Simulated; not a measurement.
# S4Si4Zr4, LDA: a self-consistent calculation at fixed positions

Program: an electronic-structure code (development build), plane waves with its own PAW datasets. The cell is strained, with displaced atoms. It was generated, and needn't be a real material.

## Input

Lengths are in Å, energies in eV and positions fractional. Keys for the starting density, mixing and convergence are left out.

```yaml
crystal:
  lattice:
    - [7.269854, 0.022498, -0.020014]
    - [0.011249, 3.606923, 0.003322]
    - [-0.022744, 0.00755, 8.214681]
  atoms:
    - { symbol: S, position: [0.978079, 0.469326, 0.627979] }
    - { symbol: S, position: [0.49579, 0.506244, 0.63284] }
    - { symbol: S, position: [0.247635, 0.027527, 0.371891] }
    - { symbol: S, position: [0.748076, 0.029657, 0.359874] }
    - { symbol: Si, position: [0.973035, 0.016399, 0.005077] }
    - { symbol: Si, position: [0.489191, 0.003052, 0.011326] }
    - { symbol: Si, position: [0.241695, 0.514832, 0.006755] }
    - { symbol: Si, position: [0.729471, 0.484341, 0.008289] }
    - { symbol: Zr, position: [0.00772, 0.564433, 0.273017] }
    - { symbol: Zr, position: [0.509375, 0.474375, 0.286478] }
    - { symbol: Zr, position: [0.258525, 0.067141, 0.721861] }
    - { symbol: Zr, position: [0.726094, 0.005346, 0.717438] }
kpoints:
  mp_grid: { grid: [3, 5, 3], shift: [0.0, 0.5, 0.5] }
magnetization:
  spin_polarized: false
scf:
  occupations: { method: fermi_dirac }
  lower_state_search: "off"
hamiltonian:
  pseudopotentials: { kind: paw }
  xc: lda
basis:
  ecutwfc: 420
```

## Result

- Free energy: -22236.8783 eV per cell, -1853.0732 eV per atom (its zero depends on the PAW datasets)
- Energy extrapolated to zero smearing: -22236.8403 eV per cell
- Valence electrons: 88
- k-points at the start of the run: 23
- Spin: not polarised

Electrons near each atom are the smooth valence density's integral over a sphere (radii in Å: S 1.32, Si 1.40, Zr 1.40). The spheres may overlap, only waves up to 11 Å⁻¹ are summed, and the values aren't ionic charges.

| Atom | Electrons |
|---|---|
| S 1 | 5.38 |
| S 2 | 5.55 |
| S 3 | 5.44 |
| S 4 | 5.48 |
| Si 5 | 3.40 |
| Si 6 | 3.49 |
| Si 7 | 3.39 |
| Si 8 | 3.49 |
| Zr 9 | 10.07 |
| Zr 10 | 10.12 |
| Zr 11 | 10.02 |
| Zr 12 | 10.06 |

Long-wave Fourier components of the smooth valence density, as its integral over the cell times exp(-iG·r), in electrons:

| h k l | d, Å | Re | Im |
|---|---|---|---|
| 0 0 1 | 8.215 | -8.89 | -0.83 |
| 1 0 0 | 7.270 | -2.40 | 0.89 |
| 1 0 -1 | 5.459 | 0.69 | 1.87 |
| 1 0 1 | 5.429 | 0.90 | -2.17 |
| 0 0 2 | 4.107 | -22.7 | -1.01 |
| 2 0 0 | 3.635 | 0.16 | -1.79 |
| 0 1 0 | 3.607 | -0.04 | -3.53 |
| 1 0 -2 | 3.584 | 0.29 | 0.22 |
| 1 0 2 | 3.568 | 1.75 | -0.65 |
| 2 0 -1 | 3.331 | 1.02 | 16.6 |
| 2 0 1 | 3.317 | -1.14 | -16.3 |
| 0 1 1 | 3.305 | 4.03 | 16.9 |
| 0 1 -1 | 3.300 | -3.86 | -14.3 |
| 1 1 0 | 3.239 | -2.55 | 3.25 |

This state isn't known to be the ground state.
